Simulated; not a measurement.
# O4S2Cu4, r2SCAN +U: a self-consistent calculation at fixed positions

Program: an electronic-structure code (development build), plane waves with its own PAW datasets. The cell is a slab in vacuum. It was generated, and needn't be a real material.

## Input

Lengths are in Å, energies in eV and positions fractional. Keys for the starting density, mixing and convergence are left out.

```yaml
crystal:
  lattice:
    - [3.417619, 0.0, 0.0]
    - [1.671086, -2.854397, 0.0]
    - [0.0, 0.0, 27.09354046]
  atoms:
    - { symbol: O, position: [0.327484, 0.30596, 0.67264053] }
    - { symbol: O, position: [0.667371, 0.710371, 0.44635655] }
    - { symbol: O, position: [0.281475, 0.338993, 0.39451042] }
    - { symbol: O, position: [0.623521, 0.687047, 0.61747385] }
    - { symbol: S, position: [0.932301, 0.048928, 0.31372792] }
    - { symbol: S, position: [0.982164, 0.024133, 0.52440432] }
    - { symbol: Cu, position: [0.216555, 0.39885, 0.58869513], spin: 1.0 }
    - { symbol: Cu, position: [0.684932, 0.692143, 0.38042114], spin: -1.0 }
    - { symbol: Cu, position: [0.304716, 0.350942, 0.46987272], spin: 1.0 }
    - { symbol: Cu, position: [0.591079, 0.650444, 0.68627208], spin: -1.0 }
kpoints:
  mp_grid: { grid: [6, 6, 1], shift: [0.0, 0.5, 0.0] }
magnetization:
  spin_polarized: true
scf:
  occupations: { method: fermi_dirac }
hamiltonian:
  pseudopotentials: { kind: paw }
  xc: r2scan
  hubbard:
    projectors: all-electron-ortho-atomic
    sites: [{ species: Cu, l: d, u_eff: 1.67 }]
efield:
  axis: 3
  dipole_correction: true
  amplitude: -0.191
basis:
  ecutwfc: 500
```

## Result

- Free energy: -30597.9168 eV per cell, -3059.7917 eV per atom (its zero depends on the PAW datasets)
- Energy extrapolated to zero smearing: -30597.8174 eV per cell
- Valence electrons: 112
- k-points at the start of the run: 18
- Spin: collinear
- Total spin moment of the cell: about 0.1 μB

Electrons near each atom are the smooth valence density's integral over a sphere (radii in Å: O 0.95, S 1.32, Cu 1.40). The spheres may overlap, only waves up to 11 Å⁻¹ are summed, and the values aren't ionic charges. The spin moments are the program's own, from other spheres that don't overlap.

| Atom | Electrons | Spin moment, μB |
|---|---|---|
| O 1 | 5.62 | -0.41 |
| O 2 | 5.67 | 0.21 |
| O 3 | 5.64 | 0.35 |
| O 4 | 5.59 | -0.55 |
| S 5 | 4.91 | 0.83 |
| S 6 | 5.28 | 0.00 |
| Cu 7 | 18.56 | -0.41 |
| Cu 8 | 19.54 | 0.11 |
| Cu 9 | 18.99 | 0.33 |
| Cu 10 | 19.15 | -0.55 |

Long-wave Fourier components of the smooth valence density, as its integral over the cell times exp(-iG·r), in electrons:

| h k l | d, Å | Re | Im |
|---|---|---|---|
| 0 0 1 | 27.093 | -81.6 | 10.1 |
| 0 0 2 | 13.547 | 18.6 | -3.66 |
| 0 0 3 | 9.031 | 23.8 | -14.2 |
| 0 0 4 | 6.773 | -23.6 | 22.8 |
| 0 0 5 | 5.419 | 4.09 | -11.7 |
| 0 0 6 | 4.516 | 3.09 | -4.85 |
| 0 0 7 | 3.870 | 4.51 | 3.84 |
| 0 0 8 | 3.387 | -6.25 | 18.9 |
| 0 0 9 | 3.010 | -7.86 | -42.2 |
| 1 0 0 | 2.949 | -23.1 | -6.77 |
| 1 0 1 | 2.932 | 21.4 | 2.27 |
| 1 0 -1 | 2.932 | 6.12 | 20.2 |
| 1 1 0 | 2.915 | -34.1 | -3.44 |
| 1 1 1 | 2.898 | 33.1 | -3.94 |

This state isn't known to be the ground state.
